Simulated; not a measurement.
# Gd2Tl6Ga2H2Sr, PBE: a self-consistent calculation at fixed positions

Program: an electronic-structure code (development build), plane waves with its own PAW datasets. The cell is a stack of two films. It was generated, and needn't be a real material.

## Input

Lengths are in Å, energies in eV and positions fractional. Keys for the starting density, mixing and convergence are left out.

```yaml
crystal:
  lattice:
    - [4.849637, -0.038915, 0.027146]
    - [0.037648, -4.69059, 0.081479]
    - [0.080298, -0.249126, 14.39237]
  atoms:
    - { symbol: Gd, position: [0.650407, 0.961922, 0.082914] }
    - { symbol: Gd, position: [0.640477, 0.968055, 0.440065] }
    - { symbol: Tl, position: [0.144978, 0.974821, 0.260827] }
    - { symbol: Tl, position: [0.143002, 0.965494, 0.612688] }
    - { symbol: Tl, position: [0.6282, 0.476727, 0.261562] }
    - { symbol: Tl, position: [0.636944, 0.475989, 0.608289] }
    - { symbol: Tl, position: [0.14792, 0.455697, 0.093037] }
    - { symbol: Tl, position: [0.132401, 0.447272, 0.434629] }
    - { symbol: Ga, position: [0.262038, 0.306597, 0.936566] }
    - { symbol: Ga, position: [0.351942, 0.333944, 0.763462] }
    - { symbol: H, position: [0.924683, 0.310075, 0.944488] }
    - { symbol: H, position: [0.709247, 0.32014, 0.766962] }
    - { symbol: Sr, position: [0.812246, 0.818162, 0.849022] }
kpoints:
  mp_grid: { grid: [4, 4, 2], shift: [0.5, 0.5, 0.0] }
magnetization:
  spin_polarized: false
scf:
  occupations: { method: fermi_dirac }
  lower_state_search: "off"
hamiltonian:
  pseudopotentials: { kind: paw }
  xc: pbe
basis:
  ecutwfc: 420
```

## Result

- Free energy: -98458.6080 eV per cell, -7573.7391 eV per atom (its zero depends on the PAW datasets)
- Energy extrapolated to zero smearing: -98457.6652 eV per cell
- Valence electrons: 152
- k-points at the start of the run: 16
- Spin: not polarised

Electrons near each atom are the smooth valence density's integral over a sphere (radii in Å: Gd 1.40, Tl 1.40, Ga 1.40, H 0.66, Sr 1.40). The spheres may overlap, only waves up to 11 Å⁻¹ are summed, and the values aren't ionic charges.

| Atom | Electrons |
|---|---|
| Gd 1 | 15.81 |
| Gd 2 | 15.81 |
| Tl 3 | 11.28 |
| Tl 4 | 11.26 |
| Tl 5 | 11.28 |
| Tl 6 | 11.31 |
| Tl 7 | 11.43 |
| Tl 8 | 11.31 |
| Ga 9 | 12.24 |
| Ga 10 | 12.04 |
| H 11 | 0.66 |
| H 12 | 0.65 |
| Sr 13 | 7.97 |

Long-wave Fourier components of the smooth valence density, as its integral over the cell times exp(-iG·r), in electrons:

| h k l | d, Å | Re | Im |
|---|---|---|---|
| 0 0 1 | 14.385 | -3.84 | -9.39 |
| 0 0 2 | 7.193 | 7.15 | -4.98 |
| 1 0 0 | 4.849 | -9.94 | -6.32 |
| 0 0 3 | 4.795 | -2.40 | -7.77 |
| 0 1 0 | 4.688 | 1.18 | -14.2 |
| 1 0 1 | 4.610 | 10.3 | -9.38 |
| 1 0 -1 | 4.580 | -7.77 | -4.32 |
| 0 1 1 | 4.503 | 6.33 | -14.8 |
| 0 1 -1 | 4.413 | -11.7 | 0.79 |
| 1 0 2 | 4.041 | 5.64 | 6.22 |
| 1 0 -2 | 4.001 | -1.03 | 3.37 |
| 0 1 2 | 3.991 | 13.1 | -1.14 |
| 0 1 -2 | 3.867 | 2.45 | 2.69 |
| 0 0 4 | 3.596 | -5.49 | -2.86 |

This state isn't known to be the ground state.
